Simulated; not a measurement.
# GaNb4Se8, PBE: a self-consistent calculation at fixed positions

Program: an electronic-structure code (development build), plane waves with its own PAW datasets. The cell is a known structure type with other elements put in, then strained and with its atoms displaced. It was generated, and needn't be a real material.

## Input

Lengths are in Å, energies in eV and positions fractional. Keys for the starting density, mixing and convergence are left out.

```yaml
crystal:
  lattice:
    - [0.015806, 5.036691, 5.047477]
    - [5.040302, -0.005979, 5.069262]
    - [5.024695, 5.042869, 0.009628]
  atoms:
    - { symbol: Ga, position: [0.002283, 0.015574, 0.017024] }
    - { symbol: Nb, position: [0.601843, 0.606996, 0.603544] }
    - { symbol: Nb, position: [0.189977, 0.585512, 0.622041] }
    - { symbol: Nb, position: [0.584338, 0.633076, 0.21051] }
    - { symbol: Nb, position: [0.564308, 0.200313, 0.617653] }
    - { symbol: Se, position: [0.360426, 0.35814, 0.369393] }
    - { symbol: Se, position: [0.903382, 0.376009, 0.381516] }
    - { symbol: Se, position: [0.332045, 0.354816, 0.951462] }
    - { symbol: Se, position: [0.356639, 0.916301, 0.355189] }
    - { symbol: Se, position: [0.864048, 0.87208, 0.849874] }
    - { symbol: Se, position: [0.416002, 0.839945, 0.869563] }
    - { symbol: Se, position: [0.899283, 0.867525, 0.38367] }
    - { symbol: Se, position: [0.830855, 0.411424, 0.87614] }
kpoints:
  mp_grid: { grid: [3, 3, 3], shift: [0.5, 0.5, 0.0] }
magnetization:
  spin_polarized: false
scf:
  occupations: { method: fermi_dirac }
  lower_state_search: "off"
hamiltonian:
  pseudopotentials: { kind: paw }
  xc: pbe
basis:
  ecutwfc: 420
```

## Result

- Free energy: -65751.9436 eV per cell, -5057.8418 eV per atom (its zero depends on the PAW datasets)
- Energy extrapolated to zero smearing: -65751.8586 eV per cell
- Valence electrons: 193
- k-points at the start of the run: 14
- Spin: not polarised

Electrons near each atom are the smooth valence density's integral over a sphere (radii in Å: Ga 1.40, Nb 1.40, Se 1.40). The spheres may overlap, only waves up to 11 Å⁻¹ are summed, and the values aren't ionic charges.

| Atom | Electrons |
|---|---|
| Ga 1 | 12.43 |
| Nb 2 | 11.70 |
| Nb 3 | 11.67 |
| Nb 4 | 11.79 |
| Nb 5 | 11.60 |
| Se 6 | 15.40 |
| Se 7 | 15.33 |
| Se 8 | 15.22 |
| Se 9 | 15.51 |
| Se 10 | 15.18 |
| Se 11 | 15.28 |
| Se 12 | 15.34 |
| Se 13 | 15.25 |

Long-wave Fourier components of the smooth valence density, as its integral over the cell times exp(-iG·r), in electrons:

| h k l | d, Å | Re | Im |
|---|---|---|---|
| 0 1 0 | 5.837 | -10.6 | 8.85 |
| 1 1 1 | 5.827 | -8.71 | -9.08 |
| 0 0 1 | 5.813 | -7.81 | 4.88 |
| 1 0 0 | 5.803 | -10.0 | 3.91 |
| 1 1 0 | 5.053 | 6.24 | -1.86 |
| 1 0 1 | 5.043 | 1.28 | -1.22 |
| 0 1 1 | 5.024 | 8.81 | -3.63 |
| 1 2 1 | 3.574 | 11.8 | -7.74 |
| 0 1 -1 | 3.574 | 14.5 | 2.88 |
| 2 1 1 | 3.565 | 12.5 | 3.57 |
| 1 1 2 | 3.559 | 16.1 | -2.07 |
| 1 -1 0 | 3.559 | 17.3 | -0.52 |
| 1 0 -1 | 3.552 | 15.7 | 2.22 |
| 1 2 0 | 3.052 | 23.3 | 15.2 |

This state isn't known to be the ground state.
